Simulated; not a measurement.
# O2Sb4Ba4Mn4, PBE: a self-consistent calculation at fixed positions

Program: an electronic-structure code (development build), plane waves with its own PAW datasets. The cell is strained, with displaced atoms. It was generated, and needn't be a real material.

## Input

Lengths are in Å, energies in eV and positions fractional. Keys for the starting density, mixing and convergence are left out.

```yaml
crystal:
  lattice:
    - [4.559559, -0.065444, 0.033667]
    - [-2.336455, 4.134849, -0.034899]
    - [0.143245, -0.088758, 19.375705]
  atoms:
    - { symbol: O, position: [0.345153, 0.654815, 0.752536] }
    - { symbol: O, position: [0.65284, 0.324909, 0.250448] }
    - { symbol: Sb, position: [0.341961, 0.633608, 0.392012] }
    - { symbol: Sb, position: [0.674642, 0.326894, 0.88358] }
    - { symbol: Sb, position: [0.374784, 0.714595, 0.120708] }
    - { symbol: Sb, position: [0.668269, 0.354802, 0.61306] }
    - { symbol: Ba, position: [0.018065, 0.003705, 0.255494] }
    - { symbol: Ba, position: [0.950764, 0.975009, 0.755981] }
    - { symbol: Ba, position: [0.992565, 0.011977, 0.00036] }
    - { symbol: Ba, position: [0.049576, 0.034695, 0.495551] }
    - { symbol: Mn, position: [0.370968, 0.691593, 0.652807] }
    - { symbol: Mn, position: [0.727119, 0.366158, 0.158636] }
    - { symbol: Mn, position: [0.301579, 0.685735, 0.84601] }
    - { symbol: Mn, position: [0.695991, 0.356678, 0.357691] }
kpoints:
  mp_grid: { grid: [5, 5, 1], shift: [0.0, 0.0, 0.5] }
magnetization:
  spin_polarized: false
scf:
  occupations: { method: fermi_dirac }
  lower_state_search: "off"
hamiltonian:
  pseudopotentials: { kind: paw }
  xc: pbe
basis:
  ecutwfc: 420
```

## Result

- Free energy: -66468.3424 eV per cell, -4747.7387 eV per atom (its zero depends on the PAW datasets)
- Energy extrapolated to zero smearing: -66467.9505 eV per cell
- Valence electrons: 172
- k-points at the start of the run: 13
- Spin: not polarised

Electrons near each atom are the smooth valence density's integral over a sphere (radii in Å: O 0.95, Sb 1.40, Ba 1.40, Mn 1.40). The spheres may overlap, only waves up to 11 Å⁻¹ are summed, and the values aren't ionic charges.

| Atom | Electrons |
|---|---|
| O 1 | 5.69 |
| O 2 | 5.66 |
| Sb 3 | 13.23 |
| Sb 4 | 13.20 |
| Sb 5 | 13.16 |
| Sb 6 | 13.14 |
| Ba 7 | 7.45 |
| Ba 8 | 7.49 |
| Ba 9 | 7.37 |
| Ba 10 | 7.41 |
| Mn 11 | 14.41 |
| Mn 12 | 14.71 |
| Mn 13 | 14.71 |
| Mn 14 | 14.33 |

Long-wave Fourier components of the smooth valence density, as its integral over the cell times exp(-iG·r), in electrons:

| h k l | d, Å | Re | Im |
|---|---|---|---|
| 0 0 1 | 19.374 | -2.21 | 0.12 |
| 0 0 2 | 9.687 | -23.4 | 2.59 |
| 0 0 3 | 6.458 | -4.97 | -2.01 |
| 0 0 4 | 4.843 | -49.9 | 5.06 |
| 0 1 0 | 4.101 | -30.4 | 3.24 |
| 1 -1 0 | 4.032 | -30.8 | 0.96 |
| 0 1 -1 | 4.019 | 23.8 | -0.39 |
| 0 1 1 | 4.005 | -12.9 | 5.37 |
| 1 -1 1 | 3.961 | -22.0 | -0.57 |
| 1 0 0 | 3.937 | -27.1 | 5.06 |
| 1 -1 -1 | 3.934 | 10.3 | 1.38 |
| 0 0 5 | 3.875 | 9.23 | -1.85 |
| 1 0 1 | 3.865 | 21.4 | -2.25 |
| 1 0 -1 | 3.852 | -14.0 | 4.59 |

This state isn't known to be the ground state.
